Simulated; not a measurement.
# NaBiCs2Cl6, PBE: a self-consistent calculation at fixed positions

Program: an electronic-structure code (development build), plane waves with its own PAW datasets. The cell matches entry 4002957 of the Crystallography Open Database, at 0.978 times its volume per atom.

## Input

Lengths are in Å, energies in eV and positions fractional. Keys for the starting density, mixing and convergence are left out.

```yaml
crystal:
  lattice:
    - [0.0, 5.382003, 5.382003]
    - [5.382003, 0.0, 5.382003]
    - [5.382003, 5.382003, 0.0]
  atoms:
    - { symbol: Na, position: [0.0, 0.0, 0.0] }
    - { symbol: Bi, position: [0.5, 0.5, 0.5] }
    - { symbol: Cs, position: [0.25, 0.25, 0.25] }
    - { symbol: Cs, position: [0.75, 0.75, 0.75] }
    - { symbol: Cl, position: [0.7477, 0.2523, 0.2523] }
    - { symbol: Cl, position: [0.2523, 0.7477, 0.2523] }
    - { symbol: Cl, position: [0.2523, 0.7477, 0.7477] }
    - { symbol: Cl, position: [0.7477, 0.2523, 0.7477] }
    - { symbol: Cl, position: [0.2523, 0.2523, 0.7477] }
    - { symbol: Cl, position: [0.7477, 0.7477, 0.2523] }
kpoints:
  mp_grid: { grid: [3, 3, 3], shift: [0.0, 0.0, 0.0] }
magnetization:
  spin_polarized: false
scf:
  occupations: { method: fermi_dirac }
  lower_state_search: "off"
hamiltonian:
  pseudopotentials: { kind: paw }
  xc: pbe
basis:
  ecutwfc: 420
```

## Result

- Free energy: -31717.6208 eV per cell, -3171.7621 eV per atom (its zero depends on the PAW datasets)
- Energy extrapolated to zero smearing: -31717.6208 eV per cell
- Valence electrons: 84
- k-points at the start of the run: 4
- Spin: not polarised

Electrons near each atom are the smooth valence density's integral over a sphere (radii in Å: Na 1.40, Bi 1.40, Cs 1.40, Cl 1.28). The spheres may overlap, only waves up to 11 Å⁻¹ are summed, and the values aren't ionic charges.

| Atom | Electrons |
|---|---|
| Na 1 | 8.31 |
| Bi 2 | 12.62 |
| Cs 3 | 6.67 |
| Cs 4 | 6.67 |
| Cl 5 | 6.23 |
| Cl 6 | 6.23 |
| Cl 7 | 6.23 |
| Cl 8 | 6.23 |
| Cl 9 | 6.23 |
| Cl 10 | 6.23 |

Long-wave Fourier components of the smooth valence density, as its integral over the cell times exp(-iG·r), in electrons:

| h k l | d, Å | Re | Im |
|---|---|---|---|
| 0 0 1 | 6.215 | -4.79 | 0.00 |
| 0 1 0 | 6.215 | -4.79 | 0.00 |
| 1 0 0 | 6.215 | -4.79 | 0.00 |
| 1 1 1 | 6.215 | -4.79 | 0.00 |
| 0 1 1 | 5.382 | 18.8 | 0.00 |
| 1 0 1 | 5.382 | 18.8 | 0.00 |
| 1 1 0 | 5.382 | 18.8 | 0.00 |
| 0 1 -1 | 3.806 | 16.2 | 0.00 |
| 1 0 -1 | 3.806 | 16.2 | 0.00 |
| 1 1 2 | 3.806 | 16.2 | 0.00 |
| 1 -1 0 | 3.806 | 16.2 | 0.00 |
| 1 2 1 | 3.806 | 16.2 | 0.00 |
| 2 1 1 | 3.806 | 16.2 | 0.00 |
| 0 1 2 | 3.245 | -1.48 | 0.00 |

This state isn't known to be the ground state.
